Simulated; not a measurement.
# YSnPd2, a composed functional: a self-consistent calculation at fixed positions

Program: an electronic-structure code (development build), plane waves with its own PAW datasets. The cell is a crystal's, with a point defect. It was generated, and needn't be a real material.

## Input

Lengths are in Å, energies in eV and positions fractional. Keys for the starting density, mixing and convergence are left out.

```yaml
crystal:
  lattice:
    - [-0.043253, 3.414505, 3.450344]
    - [3.467696, 0.020281, 3.386811]
    - [3.48893, 3.372205, -0.000953]
  atoms:
    - { symbol: "Y", position: [0.499776, 0.512073, 0.496806] }
    - { symbol: Sn, position: [0.254115, 0.24655, 0.245499] }
    - { symbol: Pd, position: [0.750884, 0.763652, 0.74648] }
    - { symbol: Pd, position: [0.999764, 0.005993, 0.001434] }
kpoints:
  mp_grid: { grid: [5, 5, 5], shift: [0.0, 0.0, 0.5] }
magnetization:
  spin_polarized: false
scf:
  occupations: { method: methfessel_paxton, width: 0.1656 }
  lower_state_search: "off"
hamiltonian:
  pseudopotentials: { kind: paw }
  xc:
    exchange: { pbe: { weight: 1.0, kappa: 0.791, mu: 0.1883 } }
    correlation: pbe
basis:
  ecutwfc: 420
```

## Result

- Free energy: -23726.8546 eV per cell, -5931.7137 eV per atom (its zero depends on the PAW datasets)
- Energy extrapolated to zero smearing: -23726.8549 eV per cell
- Valence electrons: 61
- k-points at the start of the run: 63
- Spin: not polarised

Electrons near each atom are the smooth valence density's integral over a sphere (radii in Å: Y 1.40, Sn 1.40, Pd 1.40). The spheres may overlap, only waves up to 11 Å⁻¹ are summed, and the values aren't ionic charges.

| Atom | Electrons |
|---|---|
| Y 1 | 8.96 |
| Sn 2 | 12.34 |
| Pd 3 | 17.22 |
| Pd 4 | 17.15 |

Long-wave Fourier components of the smooth valence density, as the integral over the cell of the density times exp(-iG·r), in electrons:

| h k l | d, Å | Re | Im |
|---|---|---|---|
| 1 0 0 | 4.021 | 6.89 | 3.99 |
| 1 1 1 | 3.956 | 5.85 | -4.19 |
| 0 0 1 | 3.955 | 7.03 | 3.70 |
| 0 1 0 | 3.923 | 8.48 | 3.91 |
| 0 1 1 | 3.499 | -3.05 | -0.58 |
| 1 1 0 | 3.418 | -3.04 | 0.29 |
| 1 0 1 | 3.383 | -3.06 | -0.20 |
| 1 0 -1 | 2.468 | 30.1 | -0.61 |
| 1 -1 0 | 2.440 | 29.7 | 1.12 |
| 2 1 1 | 2.427 | 29.5 | -1.35 |
| 1 1 2 | 2.425 | 29.5 | -0.75 |
| 1 2 1 | 2.423 | 29.3 | -2.46 |
| 0 1 -1 | 2.383 | 28.8 | -1.68 |
| 1 -1 -1 | 2.117 | 5.73 | -2.22 |

This state isn't known to be the ground state.
